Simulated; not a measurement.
# Te4Au2I2, B3LYP5: a self-consistent calculation at fixed positions

Program: an electronic-structure code (development build), plane waves with its own PAW datasets. The cell is strained, with displaced atoms. It was generated, and needn't be a real material.

## Input

Lengths are in Å, energies in eV and positions fractional. Keys for the starting density, mixing and convergence are left out.

```yaml
crystal:
  lattice:
    - [4.092278, 0.040542, -0.065847]
    - [0.125735, 13.044499, -0.081734]
    - [-0.076967, -0.030805, 4.665426]
  atoms:
    - { symbol: Te, position: [0.493974, 0.083945, 0.164081] }
    - { symbol: Te, position: [0.496122, 0.414328, 0.178032] }
    - { symbol: Te, position: [0.463448, 0.926795, 0.80167] }
    - { symbol: Te, position: [0.502586, 0.585356, 0.814865] }
    - { symbol: Au, position: [0.981335, 0.008773, 0.566833] }
    - { symbol: Au, position: [0.006245, 0.500194, 0.503824] }
    - { symbol: I, position: [0.967146, 0.254981, 0.753894] }
    - { symbol: I, position: [0.994768, 0.744887, 0.249002] }
kpoints:
  mp_grid: { grid: [3, 1, 3], shift: [0, 0, 0] }
magnetization:
  spin_polarized: false
scf:
  occupations: { method: fermi_dirac }
hamiltonian:
  pseudopotentials: { kind: paw }
  xc: b3lyp5
basis:
  ecutwfc: 420
```

## Result

The hybrid ran on the mesh above. Its free energy and density were then corrected to a 5×2×4 mesh, by adding the change that a BLYP run showed between the two meshes.

- Free energy: -69311.3447 eV per cell, -8663.9181 eV per atom (its zero depends on the PAW datasets)
- Valence electrons: 136
- k-points at the start of the run: 5
- Spin: not polarised

Electrons near each atom are the smooth valence density's integral over a sphere (radii in Å: Te 1.40, Au 1.40, I 1.40). The spheres may overlap, only waves up to 11 Å⁻¹ are summed, and the values aren't ionic charges.

| Atom | Electrons |
|---|---|
| Te 1 | 14.03 |
| Te 2 | 13.99 |
| Te 3 | 14.19 |
| Te 4 | 13.99 |
| Au 5 | 17.96 |
| Au 6 | 17.87 |
| I 7 | 15.09 |
| I 8 | 15.09 |

Long-wave Fourier components of the smooth valence density, as its integral over the cell times exp(-iG·r), in electrons:

| h k l | d, Å | Re | Im |
|---|---|---|---|
| 0 1 0 | 13.042 | -0.42 | -1.93 |
| 0 2 0 | 6.521 | 32.3 | -2.95 |
| 0 0 1 | 4.663 | -8.28 | 7.90 |
| 0 1 -1 | 4.408 | -3.62 | -8.00 |
| 0 1 1 | 4.374 | 6.61 | 5.62 |
| 0 3 0 | 4.347 | 5.37 | -2.65 |
| 1 0 0 | 4.090 | 7.85 | 0.95 |
| 1 1 0 | 3.924 | 1.78 | -0.15 |
| 1 -1 0 | 3.881 | -3.97 | -0.81 |
| 0 2 -1 | 3.816 | -17.7 | -8.11 |
| 0 2 1 | 3.771 | -17.3 | 7.42 |
| 1 2 0 | 3.495 | -15.9 | -3.92 |
| 1 -2 0 | 3.435 | -19.5 | -2.83 |
| 0 4 0 | 3.260 | 27.8 | -1.76 |

This state isn't known to be the ground state.
